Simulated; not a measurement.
# Ce4Ag2Sb2, PBE: a self-consistent calculation at fixed positions

Program: an electronic-structure code (development build), plane waves with its own PAW datasets. The cell is a known structure type with other elements put in, then strained and with its atoms displaced. It was generated, and needn't be a real material.

## Input

Lengths are in Å, energies in eV and positions fractional. Keys for the starting density, mixing and convergence are left out.

```yaml
crystal:
  lattice:
    - [4.846333, 4.234464, -0.09767]
    - [4.776611, -4.152488, -0.016469]
    - [0.070913, 0.059316, -6.080888]
  atoms:
    - { symbol: Ce, position: [0.654131, 0.979878, 0.742353] }
    - { symbol: Ce, position: [0.316004, 0.025765, 0.238737] }
    - { symbol: Ce, position: [0.967165, 0.677449, 0.258254] }
    - { symbol: Ce, position: [0.02487, 0.31879, 0.752775] }
    - { symbol: Ag, position: [0.488316, 0.486307, 0.994125] }
    - { symbol: Ag, position: [0.497086, 0.507438, 0.473153] }
    - { symbol: Sb, position: [0.214585, 0.792122, 0.722799] }
    - { symbol: Sb, position: [0.794778, 0.224843, 0.231455] }
kpoints:
  mp_grid: { grid: [3, 3, 3], shift: [0.5, 0.0, 0.5] }
magnetization:
  spin_polarized: false
scf:
  occupations: { method: fermi_dirac }
  lower_state_search: "off"
hamiltonian:
  pseudopotentials: { kind: paw }
  xc: pbe
basis:
  ecutwfc: 420
```

## Result

- Free energy: -54455.0303 eV per cell, -6806.8788 eV per atom (its zero depends on the PAW datasets)
- Energy extrapolated to zero smearing: -54454.4061 eV per cell
- Valence electrons: 116
- k-points at the start of the run: 14
- Spin: not polarised

Electrons near each atom are the smooth valence density's integral over a sphere (radii in Å: Ce 1.40, Ag 1.40, Sb 1.40). The spheres may overlap, only waves up to 11 Å⁻¹ are summed, and the values aren't ionic charges.

| Atom | Electrons |
|---|---|
| Ce 1 | 9.29 |
| Ce 2 | 9.29 |
| Ce 3 | 9.30 |
| Ce 4 | 9.29 |
| Ag 5 | 17.99 |
| Ag 6 | 18.01 |
| Sb 7 | 13.15 |
| Sb 8 | 13.16 |

Long-wave Fourier components of the smooth valence density, as its integral over the cell times exp(-iG·r), in electrons:

| h k l | d, Å | Re | Im |
|---|---|---|---|
| 1 0 0 | 6.373 | -18.5 | -2.19 |
| 0 1 0 | 6.270 | -18.4 | -1.40 |
| 0 0 1 | 6.079 | -0.57 | -2.32 |
| 1 1 0 | 4.810 | 36.7 | -0.98 |
| 1 0 1 | 4.466 | 11.3 | 1.66 |
| 0 1 1 | 4.366 | -11.0 | -2.46 |
| 0 1 -1 | 4.362 | 10.5 | -9.25 |
| 1 0 -1 | 4.334 | -12.3 | 1.22 |
| 1 -1 0 | 4.192 | 2.01 | -0.29 |
| 1 1 1 | 3.815 | -1.22 | -0.65 |
| 1 1 -1 | 3.730 | 0.31 | 3.99 |
| 1 -1 1 | 3.482 | -11.6 | -2.86 |
| 1 -1 -1 | 3.421 | 12.6 | 2.83 |
| 2 0 0 | 3.187 | 14.1 | 2.87 |

This state isn't known to be the ground state.
